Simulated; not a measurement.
# Se4Nb2Na2, PBE: a self-consistent calculation at fixed positions

Program: an electronic-structure code (development build), plane waves with its own PAW datasets. The cell is strained, with displaced atoms. It was generated, and needn't be a real material.

## Input

Lengths are in Å, energies in eV and positions fractional. Keys for the starting density, mixing and convergence are left out.

```yaml
crystal:
  lattice:
    - [1.756522, 3.007051, 0.020229]
    - [-1.838226, 3.054223, 0.038089]
    - [-0.078949, 0.148842, 15.481148]
  atoms:
    - { symbol: Se, position: [0.339714, 0.320949, 0.145872] }
    - { symbol: Se, position: [0.670352, 0.662438, 0.636173] }
    - { symbol: Se, position: [0.331439, 0.338917, 0.358406] }
    - { symbol: Se, position: [0.674888, 0.675807, 0.855347] }
    - { symbol: Nb, position: [0.007041, 0.018009, 0.24737] }
    - { symbol: Nb, position: [0.99514, 0.008549, 0.756249] }
    - { symbol: Na, position: [0.999588, 0.00068, 0.997171] }
    - { symbol: Na, position: [0.002443, 0.001515, 0.49237] }
kpoints:
  mp_grid: { grid: [6, 6, 2], shift: [0.5, 0.5, 0.5] }
magnetization:
  spin_polarized: false
scf:
  occupations: { method: fermi_dirac }
  lower_state_search: "off"
hamiltonian:
  pseudopotentials: { kind: paw }
  xc: pbe
basis:
  ecutwfc: 420
```

## Result

- Free energy: -33961.3294 eV per cell, -4245.1662 eV per atom (its zero depends on the PAW datasets)
- Energy extrapolated to zero smearing: -33961.3235 eV per cell
- Valence electrons: 108
- k-points at the start of the run: 36
- Spin: not polarised

Electrons near each atom are the smooth valence density's integral over a sphere (radii in Å: Se 1.40, Nb 1.40, Na 1.40). The spheres may overlap, only waves up to 11 Å⁻¹ are summed, and the values aren't ionic charges.

| Atom | Electrons |
|---|---|
| Se 1 | 15.27 |
| Se 2 | 15.06 |
| Se 3 | 15.18 |
| Se 4 | 15.30 |
| Nb 5 | 11.36 |
| Nb 6 | 11.29 |
| Na 7 | 8.27 |
| Na 8 | 8.28 |

Long-wave Fourier components of the smooth valence density, as its integral over the cell times exp(-iG·r), in electrons:

| h k l | d, Å | Re | Im |
|---|---|---|---|
| 0 0 1 | 15.479 | -0.28 | -0.69 |
| 0 0 2 | 7.739 | -19.2 | 1.50 |
| 0 0 3 | 5.160 | -3.13 | 0.89 |
| 0 0 4 | 3.870 | -14.3 | -0.14 |
| 0 1 0 | 3.127 | 5.98 | -1.33 |
| 0 0 5 | 3.096 | 6.42 | -0.40 |
| 0 1 1 | 3.076 | -28.6 | -0.39 |
| 1 0 0 | 3.056 | 5.57 | 0.37 |
| 0 1 -1 | 3.055 | 32.3 | -0.12 |
| 1 1 0 | 3.029 | 3.86 | -0.84 |
| 1 0 1 | 2.998 | -29.4 | 0.92 |
| 1 0 -1 | 2.997 | 30.6 | -0.49 |
| 1 1 1 | 2.984 | 27.5 | -0.12 |
| 1 1 -1 | 2.962 | -27.9 | 1.13 |

This state isn't known to be the ground state.
